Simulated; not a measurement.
# Cs4O8Li2V2, PBE: a self-consistent calculation at fixed positions

Program: an electronic-structure code (development build), plane waves with its own PAW datasets. The cell matches entry 1536671 of the Crystallography Open Database, at 0.987 times its volume per atom.

## Input

Lengths are in Å, energies in eV and positions fractional. Keys for the starting density, mixing and convergence are left out.

```yaml
crystal:
  lattice:
    - [6.078556, 0.0, 0.0]
    - [3.039278, -6.086521, 0.0]
    - [0.0, 0.0, -8.119676]
  atoms:
    - { symbol: Cs, position: [0.3936, 0.2128, 0.0489] }
    - { symbol: Cs, position: [0.6064, 0.7872, 0.5489] }
    - { symbol: O, position: [0.3626, 0.2748, 0.4132] }
    - { symbol: O, position: [0.6374, 0.7252, 0.9132] }
    - { symbol: O, position: [0.1024, 0.323, 0.7118] }
    - { symbol: O, position: [0.8976, 0.677, 0.2118] }
    - { symbol: O, position: [0.5746, 0.323, 0.7118] }
    - { symbol: O, position: [0.4254, 0.677, 0.2118] }
    - { symbol: Li, position: [0.8011, 0.3978, 0.8191] }
    - { symbol: Li, position: [0.1989, 0.6022, 0.3191] }
    - { symbol: Cs, position: [0.9317, 0.1366, 0.4074] }
    - { symbol: Cs, position: [0.0683, 0.8634, 0.9074] }
    - { symbol: O, position: [0.1617, 0.6766, 0.5609] }
    - { symbol: O, position: [0.8383, 0.3234, 0.0609] }
    - { symbol: V, position: [0.302, 0.396, 0.6059] }
    - { symbol: V, position: [0.698, 0.604, 0.1059] }
kpoints:
  mp_grid: { grid: [4, 3, 3], shift: [0.5, 0.5, 0.5] }
magnetization:
  spin_polarized: false
scf:
  occupations: { method: cold, width: 0.0147 }
  lower_state_search: "off"
hamiltonian:
  pseudopotentials: { kind: paw }
  xc: pbe
basis:
  ecutwfc: 420
```

## Result

- Free energy: -33473.0906 eV per cell, -2092.0682 eV per atom (its zero depends on the PAW datasets)
- Energy extrapolated to zero smearing: -33473.0906 eV per cell
- Valence electrons: 116
- k-points at the start of the run: 12
- Spin: not polarised

Electrons near each atom are the smooth valence density's integral over a sphere (radii in Å: Cs 1.40, O 0.95, Li 1.40, V 1.40). The spheres may overlap, only waves up to 11 Å⁻¹ are summed, and the values aren't ionic charges.

| Atom | Electrons |
|---|---|
| Cs 1 | 6.71 |
| Cs 2 | 6.71 |
| O 3 | 5.68 |
| O 4 | 5.68 |
| O 5 | 5.69 |
| O 6 | 5.69 |
| O 7 | 5.69 |
| O 8 | 5.69 |
| Li 9 | 3.70 |
| Li 10 | 3.70 |
| Cs 11 | 6.71 |
| Cs 12 | 6.71 |
| O 13 | 5.68 |
| O 14 | 5.68 |
| V 15 | 14.60 |
| V 16 | 14.60 |

Long-wave Fourier components of the smooth valence density, as its integral over the cell times exp(-iG·r), in electrons:

| h k l | d, Å | Re | Im |
|---|---|---|---|
| 0 1 0 | 6.087 | -27.2 | 0.00 |
| 1 0 0 | 5.438 | -6.36 | 0.00 |
| 1 1 0 | 5.438 | -6.36 | 0.00 |
| 0 1 1 | 4.870 | 12.2 | 10.3 |
| 0 1 -1 | 4.870 | -12.2 | 10.3 |
| 1 0 1 | 4.518 | 9.15 | 23.0 |
| 1 0 -1 | 4.518 | -9.15 | 23.0 |
| 1 1 1 | 4.518 | -9.15 | -23.0 |
| 1 1 -1 | 4.518 | 9.15 | -23.0 |
| 0 0 2 | 4.060 | 7.18 | -20.0 |
| 0 1 2 | 3.377 | 5.94 | 20.3 |
| 0 1 -2 | 3.377 | 5.94 | -20.3 |
| 1 -1 0 | 3.375 | 16.8 | 0.00 |
| 1 2 0 | 3.375 | 16.8 | 0.00 |

This state isn't known to be the ground state.
